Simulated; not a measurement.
# Ba2CuClN2, PBE: a self-consistent calculation at fixed positions

Program: an electronic-structure code (development build), plane waves with its own PAW datasets. The cell is a known structure type with other elements put in, then strained and with its atoms displaced. It was generated, and needn't be a real material.

## Input

Lengths are in Å, energies in eV and positions fractional. Keys for the starting density, mixing and convergence are left out.

```yaml
crystal:
  lattice:
    - [2.119274, 4.04159, -0.141829]
    - [-2.074769, 4.015895, -0.245382]
    - [0.216444, -3.185124, 9.596886]
  atoms:
    - { symbol: Ba, position: [0.258476, 0.256379, 0.771617] }
    - { symbol: Ba, position: [0.754887, 0.737591, 0.237369] }
    - { symbol: Cu, position: [0.503346, 0.498958, 0.495727] }
    - { symbol: Cl, position: [0.005276, 0.999696, 0.008085] }
    - { symbol: "N", position: [0.43464, 0.435425, 0.31101] }
    - { symbol: "N", position: [0.560381, 0.556226, 0.681436] }
kpoints:
  mp_grid: { grid: [5, 5, 2], shift: [0.5, 0.5, 0.5] }
magnetization:
  spin_polarized: false
scf:
  occupations: { method: fermi_dirac }
  lower_state_search: "off"
hamiltonian:
  pseudopotentials: { kind: paw }
  xc: pbe
basis:
  ecutwfc: 420
```

## Result

- Free energy: -20375.5468 eV per cell, -3395.9245 eV per atom (its zero depends on the PAW datasets)
- Energy extrapolated to zero smearing: -20375.4559 eV per cell
- Valence electrons: 56
- k-points at the start of the run: 25
- Spin: not polarised

Electrons near each atom are the smooth valence density's integral over a sphere (radii in Å: Ba 1.40, Cu 1.40, Cl 1.28, N 1.02). The spheres may overlap, only waves up to 11 Å⁻¹ are summed, and the values aren't ionic charges.

| Atom | Electrons |
|---|---|
| Ba 1 | 7.39 |
| Ba 2 | 7.41 |
| Cu 3 | 19.39 |
| Cl 4 | 6.23 |
| N 5 | 4.77 |
| N 6 | 4.74 |

Long-wave Fourier components of the smooth valence density, as its integral over the cell times exp(-iG·r), in electrons:

| h k l | d, Å | Re | Im |
|---|---|---|---|
| 0 0 1 | 9.424 | -13.8 | -0.98 |
| 0 0 2 | 4.712 | 3.95 | 0.72 |
| 1 1 -1 | 4.030 | -19.4 | 0.61 |
| 1 1 0 | 3.762 | 16.5 | 0.10 |
| 1 0 0 | 3.704 | -18.7 | 0.07 |
| 0 1 -1 | 3.653 | 16.4 | -0.51 |
| 1 1 -2 | 3.651 | 29.5 | -0.43 |
| 0 1 0 | 3.618 | -19.1 | -0.29 |
| 1 0 -1 | 3.616 | 16.5 | -0.59 |
| 1 0 1 | 3.301 | 27.1 | -0.81 |
| 0 1 -2 | 3.227 | -9.40 | 0.95 |
| 0 1 1 | 3.157 | 26.1 | 0.24 |
| 0 0 3 | 3.141 | -6.72 | -1.07 |
| 1 1 1 | 3.127 | -9.65 | -0.24 |

This state isn't known to be the ground state.
